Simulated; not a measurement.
# Cu2Sn2, r2SCAN: a self-consistent calculation at fixed positions

Program: an electronic-structure code (development build), plane waves with its own PAW datasets. The cell is a crystal's, with a point defect. It was generated, and needn't be a real material.

## Input

Lengths are in Å, energies in eV and positions fractional. Keys for the starting density, mixing and convergence are left out.

```yaml
crystal:
  lattice:
    - [4.265288, -0.03945, 0.036758]
    - [-2.166809, 3.63038, -0.049565]
    - [0.044618, -0.043711, 4.969802]
  atoms:
    - { symbol: Cu, position: [0.018952, 0.000758, 0.012662] }
    - { symbol: Sn, position: [0.010833, 0.99328, 0.490323] }
    - { symbol: Sn, position: [0.342392, 0.656369, 0.25134] }
    - { symbol: Cu, position: [0.637038, 0.305875, 0.743114] }
kpoints:
  mp_grid: { grid: [5, 5, 4], shift: [0.5, 0.0, 0.0] }
magnetization:
  spin_polarized: false
scf:
  occupations: { method: fermi_dirac, width: 0.0101 }
  lower_state_search: "off"
hamiltonian:
  pseudopotentials: { kind: paw }
  xc: r2scan
basis:
  ecutwfc: 500
```

## Result

- Free energy: -25337.8448 eV per cell, -6334.4612 eV per atom (its zero depends on the PAW datasets)
- Energy extrapolated to zero smearing: -25337.8447 eV per cell
- Valence electrons: 66
- k-points at the start of the run: 51
- Spin: not polarised

Electrons near each atom are the smooth valence density's integral over a sphere (radii in Å: Cu 1.40, Sn 1.40). The spheres may overlap, only waves up to 11 Å⁻¹ are summed, and the values aren't ionic charges.

| Atom | Electrons |
|---|---|
| Cu 1 | 18.76 |
| Sn 2 | 12.65 |
| Sn 3 | 12.42 |
| Cu 4 | 18.37 |

Long-wave Fourier components of the smooth valence density, as its integral over the cell times exp(-iG·r), in electrons:

| h k l | d, Å | Re | Im |
|---|---|---|---|
| 0 0 1 | 4.969 | 5.08 | 3.90 |
| 1 -1 0 | 3.702 | 13.8 | -7.86 |
| 1 0 0 | 3.642 | 9.60 | 1.48 |
| 0 1 0 | 3.610 | 14.5 | -6.59 |
| 1 -1 1 | 3.003 | 26.7 | -5.85 |
| 1 0 1 | 2.946 | -11.1 | -8.29 |
| 0 1 -1 | 2.945 | -13.6 | 2.31 |
| 1 -1 -1 | 2.935 | -13.1 | 5.29 |
| 1 0 -1 | 2.929 | 24.5 | 5.09 |
| 0 1 1 | 2.897 | 26.7 | -2.07 |
| 0 0 2 | 2.484 | -0.25 | -2.34 |
| 2 -1 0 | 2.132 | 34.5 | -2.38 |
| 1 -2 0 | 2.113 | 34.6 | -5.06 |
| 1 -1 2 | 2.086 | 23.6 | 2.53 |

This state isn't known to be the ground state.
